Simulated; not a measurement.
# Pd4F12, PBE: a self-consistent calculation at fixed positions

Program: an electronic-structure code (development build), plane waves with its own PAW datasets. The cell is a known structure type with other elements put in, then strained and with its atoms displaced. It was generated, and needn't be a real material.

## Input

Lengths are in Å, energies in eV and positions fractional. Keys for the starting density, mixing and convergence are left out.

```yaml
crystal:
  lattice:
    - [5.216658, -0.004662, 0.002348]
    - [-0.007834, 8.776646, -0.020765]
    - [-2.02048, -0.009318, 4.719043]
  atoms:
    - { symbol: Pd, position: [0.041368, 0.076351, 0.224378] }
    - { symbol: Pd, position: [0.970308, 0.593291, 0.256306] }
    - { symbol: Pd, position: [0.989883, 0.91461, 0.798042] }
    - { symbol: Pd, position: [0.010021, 0.405869, 0.712964] }
    - { symbol: F, position: [0.348627, 0.171521, 0.513992] }
    - { symbol: F, position: [0.662599, 0.664901, 0.975796] }
    - { symbol: F, position: [0.641803, 0.83324, 0.453392] }
    - { symbol: F, position: [0.328626, 0.323935, 0.989086] }
    - { symbol: F, position: [0.828662, 0.157453, 0.399041] }
    - { symbol: F, position: [0.188747, 0.660595, 0.112099] }
    - { symbol: F, position: [0.187559, 0.843162, 0.592507] }
    - { symbol: F, position: [0.829231, 0.342823, 0.906433] }
    - { symbol: F, position: [0.24557, 0.005488, 0.047819] }
    - { symbol: F, position: [0.73667, 0.500292, 0.437776] }
    - { symbol: F, position: [0.725636, 0.988258, 0.93606] }
    - { symbol: F, position: [0.241654, 0.501744, 0.540584] }
kpoints:
  mp_grid: { grid: [4, 2, 4], shift: [0.5, 0.0, 0.5] }
magnetization:
  spin_polarized: false
scf:
  occupations: { method: fermi_dirac }
  lower_state_search: "off"
hamiltonian:
  pseudopotentials: { kind: paw }
  xc: pbe
basis:
  ecutwfc: 420
```

## Result

- Free energy: -37569.2025 eV per cell, -2348.0752 eV per atom (its zero depends on the PAW datasets)
- Energy extrapolated to zero smearing: -37568.8779 eV per cell
- Valence electrons: 156
- k-points at the start of the run: 16
- Spin: not polarised

Electrons near each atom are the smooth valence density's integral over a sphere (radii in Å: Pd 1.40, F 0.96). The spheres may overlap, only waves up to 11 Å⁻¹ are summed, and the values aren't ionic charges.

| Atom | Electrons |
|---|---|
| Pd 1 | 18.38 |
| Pd 2 | 18.74 |
| Pd 3 | 18.55 |
| Pd 4 | 18.60 |
| F 5 | 6.64 |
| F 6 | 6.69 |
| F 7 | 6.57 |
| F 8 | 6.66 |
| F 9 | 6.69 |
| F 10 | 6.80 |
| F 11 | 6.67 |
| F 12 | 6.78 |
| F 13 | 7.06 |
| F 14 | 6.81 |
| F 15 | 6.76 |
| F 16 | 6.81 |

Long-wave Fourier components of the smooth valence density, as the integral over the cell of the density times exp(-iG·r), in electrons:

| h k l | d, Å | Re | Im |
|---|---|---|---|
| 0 1 0 | 8.777 | 1.64 | 0.85 |
| 1 0 0 | 4.796 | 53.5 | -2.04 |
| 0 0 1 | 4.720 | 2.42 | -1.79 |
| 0 2 0 | 4.388 | 26.9 | 1.13 |
| 1 0 -1 | 4.319 | 3.32 | 1.04 |
| 1 -1 0 | 4.215 | 3.83 | -3.45 |
| 1 1 0 | 4.203 | -4.28 | -4.86 |
| 0 1 -1 | 4.165 | 5.14 | 2.49 |
| 0 1 1 | 4.149 | 12.7 | 2.00 |
| 1 1 -1 | 3.877 | 12.2 | 0.63 |
| 1 -1 -1 | 3.873 | 18.6 | -1.52 |
| 1 -2 0 | 3.243 | 24.6 | -0.84 |
| 1 2 0 | 3.232 | 22.4 | 1.75 |
| 0 2 -1 | 3.221 | 52.8 | 1.23 |

This state isn't known to be the ground state.
